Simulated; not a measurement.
# O, PBE: a self-consistent calculation at fixed positions

Program: an electronic-structure code (development build), plane waves with its own PAW datasets. The system is an isolated atom, molecule or cluster in a periodic box.

## Input

Lengths are in Å, energies in eV and positions fractional. Keys for the starting density, mixing and convergence are left out.

```yaml
crystal:
  lattice:
    - [6.707494, 0.0, 0.0]
    - [0.0, 6.129452, 0.0]
    - [0.0, 0.0, 6.259688]
  atoms:
    - { symbol: O, position: [0.265212, 0.743551, 0.984128] }
kpoints:
  mp_grid: { grid: [1, 1, 1], shift: [0.0, 0.0, 0.0] }
magnetization:
  spin_polarized: false
scf:
  occupations: { method: fermi_dirac }
  lower_state_search: "off"
hamiltonian:
  pseudopotentials: { kind: paw }
  xc: pbe
basis:
  ecutwfc: 420
```

## Result

- Free energy: -560.3322 eV per cell, -560.3322 eV per atom (its zero depends on the PAW datasets)
- Energy extrapolated to zero smearing: -560.1413 eV per cell
- Valence electrons: 6
- k-points at the start of the run: 1
- Spin: not polarised

Electrons near each atom are the smooth valence density's integral over a sphere (radii in Å: O 0.95). The spheres may overlap, only waves up to 11 Å⁻¹ are summed, and the values aren't ionic charges.

| Atom | Electrons |
|---|---|
| O 1 | 5.00 |

Long-wave Fourier components of the smooth valence density, as its integral over the cell times exp(-iG·r), in electrons:

| h k l | d, Å | Re | Im |
|---|---|---|---|
| 1 0 0 | 6.707 | -0.53 | -5.52 |
| 0 0 1 | 6.260 | 5.46 | 0.55 |
| 0 1 0 | 6.130 | -0.22 | 5.46 |
| 1 0 1 | 4.576 | 0.02 | -5.09 |
| 1 0 -1 | 4.576 | -0.99 | -4.99 |
| 1 1 0 | 4.525 | 5.07 | -0.28 |
| 1 -1 0 | 4.525 | -5.03 | 0.69 |
| 0 1 1 | 4.380 | -0.70 | 4.97 |
| 0 1 -1 | 4.380 | 0.30 | 5.01 |
| 1 1 1 | 3.667 | 4.67 | 0.21 |
| 1 1 -1 | 3.667 | 4.62 | -0.72 |
| 1 -1 1 | 3.667 | -4.67 | 0.17 |
| 1 -1 -1 | 3.667 | -4.54 | 1.09 |
| 2 0 0 | 3.354 | -4.38 | 0.85 |

This state isn't known to be the ground state.
